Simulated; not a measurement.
# Au4Sb4Ga4Si, a composed functional: a self-consistent calculation at fixed positions

Program: an electronic-structure code (development build), plane waves with its own PAW datasets. The cell is a crystal's, with a point defect. It was generated, and needn't be a real material.

## Input

Lengths are in Å, energies in eV and positions fractional. Keys for the starting density, mixing and convergence are left out.

```yaml
crystal:
  lattice:
    - [6.462801, 0.030612, 0.006683]
    - [0.030612, 6.503312, 0.050325]
    - [0.006683, 0.050325, 6.516026]
  atoms:
    - { symbol: Au, position: [0.006674, 0.991598, 0.002133] }
    - { symbol: Au, position: [0.504061, 0.99712, 0.486951] }
    - { symbol: Au, position: [0.498134, 0.504569, 0.997891] }
    - { symbol: Au, position: [0.995575, 0.502422, 0.507649] }
    - { symbol: Sb, position: [0.638275, 0.618641, 0.631615] }
    - { symbol: Sb, position: [0.881151, 0.379531, 0.122601] }
    - { symbol: Sb, position: [0.1337, 0.878529, 0.362217] }
    - { symbol: Sb, position: [0.375947, 0.123556, 0.864054] }
    - { symbol: Ga, position: [0.3786, 0.382644, 0.38068] }
    - { symbol: Ga, position: [0.135771, 0.616203, 0.871252] }
    - { symbol: Ga, position: [0.871842, 0.130626, 0.634474] }
    - { symbol: Ga, position: [0.619051, 0.881179, 0.118517] }
    - { symbol: Si, position: [0.423426, 0.674772, 0.305965] }
kpoints:
  mp_grid: { grid: [3, 3, 3], shift: [0.5, 0.5, 0.5] }
magnetization:
  spin_polarized: false
scf:
  occupations: { method: fermi_dirac }
  lower_state_search: "off"
hamiltonian:
  pseudopotentials: { kind: paw }
  xc: { exchange: r2scan, correlation: pbe }
basis:
  ecutwfc: 500
```

## Result

- Free energy: -94435.8067 eV per cell, -7264.2928 eV per atom (its zero depends on the PAW datasets)
- Energy extrapolated to zero smearing: -94435.7251 eV per cell
- Valence electrons: 192
- k-points at the start of the run: 14
- Spin: not polarised

Electrons near each atom are the smooth valence density's integral over a sphere (radii in Å: Au 1.40, Sb 1.40, Ga 1.40, Si 1.40). The spheres may overlap, only waves up to 11 Å⁻¹ are summed, and the values aren't ionic charges.

| Atom | Electrons |
|---|---|
| Au 1 | 18.03 |
| Au 2 | 18.11 |
| Au 3 | 18.19 |
| Au 4 | 18.06 |
| Sb 5 | 13.26 |
| Sb 6 | 13.13 |
| Sb 7 | 13.39 |
| Sb 8 | 13.11 |
| Ga 9 | 12.37 |
| Ga 10 | 11.93 |
| Ga 11 | 11.80 |
| Ga 12 | 12.21 |
| Si 13 | 4.55 |

Long-wave Fourier components of the smooth valence density, as its integral over the cell times exp(-iG·r), in electrons:

| h k l | d, Å | Re | Im |
|---|---|---|---|
| 0 0 1 | 6.515 | 0.09 | -1.72 |
| 0 1 0 | 6.503 | -2.52 | 3.72 |
| 1 0 0 | 6.463 | -3.26 | -1.99 |
| 0 1 1 | 4.638 | 4.99 | -2.68 |
| 1 1 0 | 4.606 | 1.41 | -4.00 |
| 1 0 1 | 4.593 | -1.22 | 0.30 |
| 1 0 -1 | 4.584 | 3.70 | -2.76 |
| 0 1 -1 | 4.567 | -2.13 | 1.70 |
| 1 -1 0 | 4.562 | -2.14 | 0.32 |
| 1 1 1 | 3.783 | 25.0 | -2.53 |
| 1 -1 -1 | 3.754 | 24.9 | -0.61 |
| 1 1 -1 | 3.739 | 27.6 | 2.71 |
| 1 -1 1 | 3.721 | 27.1 | 2.38 |
| 0 0 2 | 3.258 | 45.5 | 1.67 |

This state isn't known to be the ground state.
